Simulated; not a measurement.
# Yb8Mg8Pd8, revPBE: a self-consistent calculation at fixed positions

Program: an electronic-structure code (development build), plane waves with its own PAW datasets. The cell is a slab in vacuum. It was generated, and needn't be a real material.

## Input

Lengths are in Å, energies in eV and positions fractional. Keys for the starting density, mixing and convergence are left out.

```yaml
crystal:
  lattice:
    - [7.417247, 0.0, 0.0]
    - [0.302279, -8.464557, 0.0]
    - [0.0, 0.0, 20.387522]
  atoms:
    - { symbol: Yb, position: [0.047171, 0.670752, 0.153594], spin: 1.0 }
    - { symbol: Yb, position: [0.045339, 0.68606, 0.371215], spin: -1.0 }
    - { symbol: Yb, position: [0.483691, 0.198214, 0.056319], spin: -1.0 }
    - { symbol: Yb, position: [0.467266, 0.185253, 0.264457], spin: -1.0 }
    - { symbol: Yb, position: [0.544854, 0.818215, 0.155845], spin: -1.0 }
    - { symbol: Yb, position: [0.57338, 0.843236, 0.369151], spin: 1.0 }
    - { symbol: Yb, position: [0.956951, 0.312722, 0.050182], spin: -1.0 }
    - { symbol: Yb, position: [0.012195, 0.337875, 0.266026], spin: 1.0 }
    - { symbol: Mg, position: [0.151446, 0.075439, 0.154859] }
    - { symbol: Mg, position: [0.162283, 0.071216, 0.366109] }
    - { symbol: Mg, position: [0.347187, 0.543988, 0.054935] }
    - { symbol: Mg, position: [0.384156, 0.567637, 0.259667] }
    - { symbol: Mg, position: [0.659038, 0.444609, 0.148923] }
    - { symbol: Mg, position: [0.650609, 0.450406, 0.367291] }
    - { symbol: Mg, position: [0.868285, 0.950655, 0.054974] }
    - { symbol: Mg, position: [0.879108, 0.962072, 0.253596] }
    - { symbol: Pd, position: [0.292289, 0.396311, 0.159302], spin: -1.0 }
    - { symbol: Pd, position: [0.292011, 0.379305, 0.37052], spin: -1.0 }
    - { symbol: Pd, position: [0.239695, 0.863228, 0.055551], spin: -1.0 }
    - { symbol: Pd, position: [0.248263, 0.882871, 0.26398], spin: 1.0 }
    - { symbol: Pd, position: [0.812366, 0.143577, 0.160762], spin: 1.0 }
    - { symbol: Pd, position: [0.781757, 0.157531, 0.359332], spin: -1.0 }
    - { symbol: Pd, position: [0.709568, 0.616376, 0.046577], spin: 1.0 }
    - { symbol: Pd, position: [0.76247, 0.653438, 0.261642], spin: -1.0 }
kpoints:
  mp_grid: { grid: [3, 2, 1], shift: [0.0, 0.0, 0.0] }
magnetization:
  spin_polarized: true
scf:
  occupations: { method: fermi_dirac }
hamiltonian:
  pseudopotentials: { kind: paw }
  xc: revpbe
basis:
  ecutwfc: 420
```

## Result

- Free energy: -181670.4244 eV per cell, -7569.6010 eV per atom (its zero depends on the PAW datasets)
- Energy extrapolated to zero smearing: -181669.8858 eV per cell
- Valence electrons: 416
- k-points at the start of the run: 4
- Spin: collinear, with every site's spin moment under 0.01 μB

Electrons near each atom are the smooth valence density's integral over a sphere (radii in Å: Yb 1.40, Mg 1.40, Pd 1.40). The spheres may overlap, only waves up to 11 Å⁻¹ are summed, and the values aren't ionic charges.

| Atom | Electrons |
|---|---|
| Yb 1 | 22.00 |
| Yb 2 | 21.95 |
| Yb 3 | 21.98 |
| Yb 4 | 22.00 |
| Yb 5 | 21.98 |
| Yb 6 | 21.95 |
| Yb 7 | 22.00 |
| Yb 8 | 22.00 |
| Mg 9 | 9.06 |
| Mg 10 | 8.91 |
| Mg 11 | 9.03 |
| Mg 12 | 9.02 |
| Mg 13 | 9.08 |
| Mg 14 | 8.92 |
| Mg 15 | 8.88 |
| Mg 16 | 9.09 |
| Pd 17 | 17.38 |
| Pd 18 | 17.20 |
| Pd 19 | 17.18 |
| Pd 20 | 17.27 |
| Pd 21 | 17.38 |
| Pd 22 | 17.22 |
| Pd 23 | 17.18 |
| Pd 24 | 17.27 |

Long-wave Fourier components of the smooth valence density, as the integral over the cell of the density times exp(-iG·r), in electrons:

| h k l | d, Å | Re | Im |
|---|---|---|---|
| 0 0 1 | 20.387 | 77.0 | -298 |
| 0 0 2 | 10.194 | -67.2 | -38.6 |
| 0 1 0 | 8.465 | -7.25 | -5.12 |
| 0 1 1 | 7.817 | -6.94 | -6.85 |
| 0 1 -1 | 7.817 | -4.03 | -11.9 |
| 1 0 0 | 7.412 | 0.91 | -0.91 |
| 1 0 1 | 6.966 | -4.71 | -0.10 |
| 1 0 -1 | 6.966 | 2.38 | 3.64 |
| 0 0 3 | 6.796 | 56.6 | -63.4 |
| 0 1 2 | 6.512 | -7.84 | 2.70 |
| 0 1 -2 | 6.512 | -2.07 | -6.11 |
| 1 0 2 | 5.995 | -5.71 | 7.18 |
| 1 0 -2 | 5.995 | -1.81 | 6.09 |
| 1 1 0 | 5.678 | -15.3 | 4.63 |

This state isn't known to be the ground state.
